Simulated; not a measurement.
# Pd6Y2, a composed functional: a self-consistent calculation at fixed positions

Program: an electronic-structure code (development build), plane waves with its own PAW datasets. The cell is strained, with displaced atoms. It was generated, and needn't be a real material.

## Input

Lengths are in Å, energies in eV and positions fractional. Keys for the starting density, mixing and convergence are left out.

```yaml
crystal:
  lattice:
    - [8.188762, -0.052468, -0.011728]
    - [-0.026234, 4.091807, 0.230216]
    - [-0.005864, 0.230216, 4.116882]
  atoms:
    - { symbol: Pd, position: [0.992414, 0.520704, 0.509078] }
    - { symbol: Pd, position: [0.494743, 0.487376, 0.511334] }
    - { symbol: Pd, position: [0.253882, 0.993168, 0.494403] }
    - { symbol: Pd, position: [0.753066, 0.993687, 0.504195] }
    - { symbol: Pd, position: [0.249684, 0.513657, 0.976398] }
    - { symbol: Pd, position: [0.743656, 0.502271, 0.983568] }
    - { symbol: "Y", position: [0.008961, 0.982957, 0.015985] }
    - { symbol: "Y", position: [0.50512, 0.996461, 0.001553] }
kpoints:
  mp_grid: { grid: [3, 5, 5], shift: [0.0, 0.0, 0.5] }
magnetization:
  spin_polarized: false
scf:
  occupations: { method: fermi_dirac, width: 0.0982 }
  lower_state_search: "off"
hamiltonian:
  pseudopotentials: { kind: paw }
  xc: { exchange: { pbe: 0.31, rpw86: 0.69 }, correlation: pbe }
basis:
  ecutwfc: 420
```

## Result

- Free energy: -49779.5907 eV per cell, -6222.4488 eV per atom (its zero depends on the PAW datasets)
- Energy extrapolated to zero smearing: -49779.5381 eV per cell
- Valence electrons: 130
- k-points at the start of the run: 38
- Spin: not polarised

Electrons near each atom are the smooth valence density's integral over a sphere (radii in Å: Pd 1.40, Y 1.40). The spheres may overlap, only waves up to 11 Å⁻¹ are summed, and the values aren't ionic charges.

| Atom | Electrons |
|---|---|
| Pd 1 | 17.38 |
| Pd 2 | 17.39 |
| Pd 3 | 17.39 |
| Pd 4 | 17.38 |
| Pd 5 | 17.39 |
| Pd 6 | 17.38 |
| Y 7 | 9.09 |
| Y 8 | 9.10 |

Long-wave Fourier components of the smooth valence density, as its integral over the cell times exp(-iG·r), in electrons:

| h k l | d, Å | Re | Im |
|---|---|---|---|
| 1 0 0 | 8.188 | -0.75 | 0.00 |
| 0 0 1 | 4.097 | -14.4 | 4.44 |
| 2 0 0 | 4.094 | -14.3 | 1.05 |
| 0 1 0 | 4.072 | -14.0 | 4.21 |
| 1 0 -1 | 3.667 | -0.22 | 0.53 |
| 1 -1 0 | 3.665 | -0.45 | -3.72 |
| 1 0 1 | 3.662 | -0.75 | -1.10 |
| 1 1 0 | 3.628 | 1.38 | 2.95 |
| 0 1 1 | 3.065 | -13.0 | -4.87 |
| 2 -1 0 | 2.906 | -12.5 | 0.08 |
| 2 0 -1 | 2.899 | -12.3 | -2.82 |
| 2 0 1 | 2.894 | -12.4 | -6.47 |
| 1 -1 -1 | 2.881 | 0.60 | 2.19 |
| 2 1 0 | 2.869 | -12.5 | -1.59 |

This state isn't known to be the ground state.
